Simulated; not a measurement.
# Ce2Cu2Ga6, PBE: a self-consistent calculation at fixed positions

Program: an electronic-structure code (development build), plane waves with its own PAW datasets. The cell matches entry 4344612 of the Crystallography Open Database, at 1.036 times its volume per atom.

## Input

Lengths are in Å, energies in eV and positions fractional. Keys for the starting density, mixing and convergence are left out.

```yaml
crystal:
  lattice:
    - [-4.29949967, 4.29949967, 10.56199259]
    - [2.14974983, -2.14974983, 5.2809963]
    - [2.14974983, 2.14974983, -5.2809963]
  atoms:
    - { symbol: Ce, position: [0.06825, 0.1365, 0.0], spin: 1.0 }
    - { symbol: Ce, position: [0.56825, 0.1365, 0.0], spin: -1.0 }
    - { symbol: Cu, position: [0.26105, 0.5221, 0.0], spin: 1.0 }
    - { symbol: Cu, position: [0.76105, 0.5221, 0.0], spin: -1.0 }
    - { symbol: Ga, position: [0.4429, 0.3858, 0.5] }
    - { symbol: Ga, position: [0.9429, 0.3858, 0.5] }
    - { symbol: Ga, position: [0.1929, 0.8858, 0.5] }
    - { symbol: Ga, position: [0.6929, 0.8858, 0.5] }
    - { symbol: Ga, position: [0.3752, 0.7504, 0.0] }
    - { symbol: Ga, position: [0.8752, 0.7504, 0.0] }
kpoints:
  mp_grid: { grid: [3, 5, 6], shift: [0.5, 0.5, 0.0] }
magnetization:
  spin_polarized: true
scf:
  occupations: { method: fermi_dirac }
hamiltonian:
  pseudopotentials: { kind: paw }
  xc: pbe
basis:
  ecutwfc: 420
```

## Result

- Free energy: -49104.3680 eV per cell, -4910.4368 eV per atom (its zero depends on the PAW datasets)
- Energy extrapolated to zero smearing: -49104.1203 eV per cell
- Valence electrons: 140
- k-points at the start of the run: 46
- Spin: collinear
- Total spin moment of the cell: about 0.0 μB

Electrons near each atom are the smooth valence density's integral over a sphere (radii in Å: Ce 1.40, Cu 1.40, Ga 1.40). The spheres may overlap, only waves up to 11 Å⁻¹ are summed, and the values aren't ionic charges. The spin moments are the program's own, from other spheres that don't overlap.

| Atom | Electrons | Spin moment, μB |
|---|---|---|
| Ce 1 | 9.27 | 0.76 |
| Ce 2 | 9.27 | -0.76 |
| Cu 3 | 18.62 | 0.00 |
| Cu 4 | 18.62 | 0.00 |
| Ga 5 | 12.10 | 0.00 |
| Ga 6 | 12.10 | 0.00 |
| Ga 7 | 12.10 | 0.00 |
| Ga 8 | 12.10 | 0.00 |
| Ga 9 | 12.25 | 0.00 |
| Ga 10 | 12.25 | 0.00 |

Long-wave Fourier components of the smooth valence density, as its integral over the cell times exp(-iG·r), in electrons:

| h k l | d, Å | Re | Im |
|---|---|---|---|
| 2 1 -1 | 5.281 | 14.3 | 18.7 |
| 0 1 -1 | 3.982 | -23.3 | 15.2 |
| 2 0 0 | 3.982 | -23.3 | 15.2 |
| 0 1 0 | 3.982 | -23.3 | 15.2 |
| 2 0 -1 | 3.982 | -23.3 | 15.2 |
| 0 0 1 | 3.040 | 20.1 | 0.00 |
| 2 -1 0 | 3.040 | 20.1 | 0.00 |
| 2 2 -2 | 2.724 | -31.9 | -10.0 |
| 4 1 -1 | 2.724 | -31.9 | -10.0 |
| 2 2 -1 | 2.724 | -31.9 | -10.0 |
| 4 1 -2 | 2.724 | -31.9 | -10.0 |
| 4 2 -2 | 2.640 | 0.91 | -3.56 |
| 0 2 -1 | 2.635 | 3.78 | -47.7 |
| 2 1 -2 | 2.635 | 3.78 | -47.7 |

This state isn't known to be the ground state. An open f shell has many self-consistent states, and a run often ends in a higher one.
